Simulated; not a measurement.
# SeNa2Cu2, a composed functional: a self-consistent calculation at fixed positions

Program: an electronic-structure code (development build), plane waves with its own PAW datasets. The cell is a crystal's, with a point defect. It was generated, and needn't be a real material.

## Input

Lengths are in Å, energies in eV and positions fractional. Keys for the starting density, mixing and convergence are left out.

```yaml
crystal:
  lattice:
    - [4.056383, -0.016736, -0.020316]
    - [-0.016736, 4.126658, 5.8e-05]
    - [-0.033794, 9.7e-05, 6.781402]
  atoms:
    - { symbol: Se, position: [0.227165, 0.255435, 0.692931] }
    - { symbol: Na, position: [0.231338, 0.266643, 0.126662] }
    - { symbol: Na, position: [0.802134, 0.772166, 0.855456] }
    - { symbol: Cu, position: [0.720043, 0.302312, 0.447391] }
    - { symbol: Cu, position: [0.222807, 0.6753, 0.502531] }
kpoints:
  mp_grid: { grid: [5, 4, 3], shift: [0.0, 0.0, 0.0] }
magnetization:
  spin_polarized: false
scf:
  occupations: { method: fermi_dirac }
  lower_state_search: "off"
hamiltonian:
  pseudopotentials: { kind: paw }
  xc: { exchange: { pbe: 0.44, b88: 0.56 }, correlation: pbe }
basis:
  ecutwfc: 420
```

## Result

- Free energy: -21710.5670 eV per cell, -4342.1134 eV per atom (its zero depends on the PAW datasets)
- Energy extrapolated to zero smearing: -21710.5572 eV per cell
- Valence electrons: 72
- k-points at the start of the run: 31
- Spin: not polarised

Electrons near each atom are the smooth valence density's integral over a sphere (radii in Å: Se 1.40, Na 1.40, Cu 1.40). The spheres may overlap, only waves up to 11 Å⁻¹ are summed, and the values aren't ionic charges.

| Atom | Electrons |
|---|---|
| Se 1 | 15.23 |
| Na 2 | 8.27 |
| Na 3 | 8.23 |
| Cu 4 | 18.28 |
| Cu 5 | 18.57 |

Long-wave Fourier components of the smooth valence density, as its integral over the cell times exp(-iG·r), in electrons:

| h k l | d, Å | Re | Im |
|---|---|---|---|
| 0 0 1 | 6.781 | -29.2 | 8.79 |
| 0 1 0 | 4.127 | -12.9 | -13.8 |
| 1 0 0 | 4.056 | 4.78 | -13.0 |
| 0 1 -1 | 3.525 | 16.3 | 1.07 |
| 0 1 1 | 3.525 | 7.80 | 6.04 |
| 1 0 -1 | 3.496 | -4.60 | 0.34 |
| 1 0 1 | 3.466 | 7.52 | 7.92 |
| 0 0 2 | 3.391 | 16.4 | 1.06 |
| 1 -1 0 | 2.905 | -2.77 | -0.75 |
| 1 1 0 | 2.881 | 2.62 | 8.23 |
| 1 -1 -1 | 2.677 | 31.1 | -11.4 |
| 1 -1 1 | 2.663 | 27.1 | 15.3 |
| 1 1 -1 | 2.658 | -26.2 | 9.09 |
| 1 1 1 | 2.645 | -30.2 | -17.7 |

This state isn't known to be the ground state.
